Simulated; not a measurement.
# Ca4Cs2Pd3, PBE with spin-orbit coupling: a self-consistent calculation at fixed positions

Program: an electronic-structure code (development build), plane waves with its own PAW datasets. The cell is a known structure type with other elements put in, at an estimated volume. It was generated, and needn't be a real material.

## Input

Lengths are in Å, energies in eV and positions fractional. Keys for the starting density, mixing and convergence are left out.

```yaml
crystal:
  lattice:
    - [3.239928, 0.0, 5.482789]
    - [3.241219, -7.241736, 0.0]
    - [3.24251, 0.0, -5.482789]
  atoms:
    - { symbol: Ca, position: [0.557, 0.214, 0.22] }
    - { symbol: Ca, position: [0.229, 0.214, 0.566] }
    - { symbol: Ca, position: [0.443, 0.786, 0.78] }
    - { symbol: Ca, position: [0.771, 0.786, 0.434] }
    - { symbol: Cs, position: [0.163, 0.674, 0.163] }
    - { symbol: Cs, position: [0.837, 0.326, 0.837] }
    - { symbol: Pd, position: [0.5, 0.0, 0.5] }
    - { symbol: Pd, position: [0.0, 0.0, 0.5] }
    - { symbol: Pd, position: [0.5, 0.0, 0.0] }
kpoints:
  mp_grid: { grid: [4, 3, 4], shift: [0.5, 0.0, 0.5] }
magnetization:
  noncollinear: true
  spin_orbit: true
scf:
  occupations: { method: fermi_dirac, width: 0.0334 }
hamiltonian:
  pseudopotentials: { kind: paw_fr }
  xc: pbe
basis:
  ecutwfc: 420
```

## Result

- Free energy: -39537.2075 eV per cell, -4393.0231 eV per atom (its zero depends on the PAW datasets)
- Energy extrapolated to zero smearing: -39537.1974 eV per cell
- Valence electrons: 112
- k-points at the start of the run: 24
- Spin: spinor wavefunctions, with every site's spin moment under 0.01 μB

Electrons near each atom are the smooth valence density's integral over a sphere (radii in Å: Ca 1.40, Cs 1.40, Pd 1.40). The spheres may overlap, only waves up to 11 Å⁻¹ are summed, and the values aren't ionic charges.

| Atom | Electrons |
|---|---|
| Ca 1 | 9.03 |
| Ca 2 | 9.03 |
| Ca 3 | 9.03 |
| Ca 4 | 9.03 |
| Cs 5 | 6.71 |
| Cs 6 | 6.71 |
| Pd 7 | 17.59 |
| Pd 8 | 17.57 |
| Pd 9 | 17.64 |

Long-wave Fourier components of the smooth valence density, as its integral over the cell times exp(-iG·r), in electrons:

| h k l | d, Å | Re | Im |
|---|---|---|---|
| 0 1 0 | 7.242 | 51.5 | 0.00 |
| 1 0 -1 | 5.483 | -20.2 | 0.00 |
| 0 0 1 | 5.208 | -20.8 | 0.00 |
| 0 1 1 | 5.208 | -20.8 | 0.00 |
| 1 0 0 | 5.207 | -22.0 | 0.00 |
| 1 1 0 | 5.207 | -22.0 | 0.00 |
| 1 1 -1 | 4.371 | -22.5 | 0.00 |
| 1 -1 -1 | 4.371 | -22.5 | 0.00 |
| 0 2 1 | 3.651 | -16.4 | 0.00 |
| 0 1 -1 | 3.651 | -16.4 | 0.00 |
| 1 2 0 | 3.651 | -15.8 | 0.00 |
| 1 -1 0 | 3.651 | -15.8 | 0.00 |
| 0 2 0 | 3.621 | 12.1 | 0.00 |
| 1 1 1 | 3.241 | 18.3 | 0.00 |

This state isn't known to be the ground state.
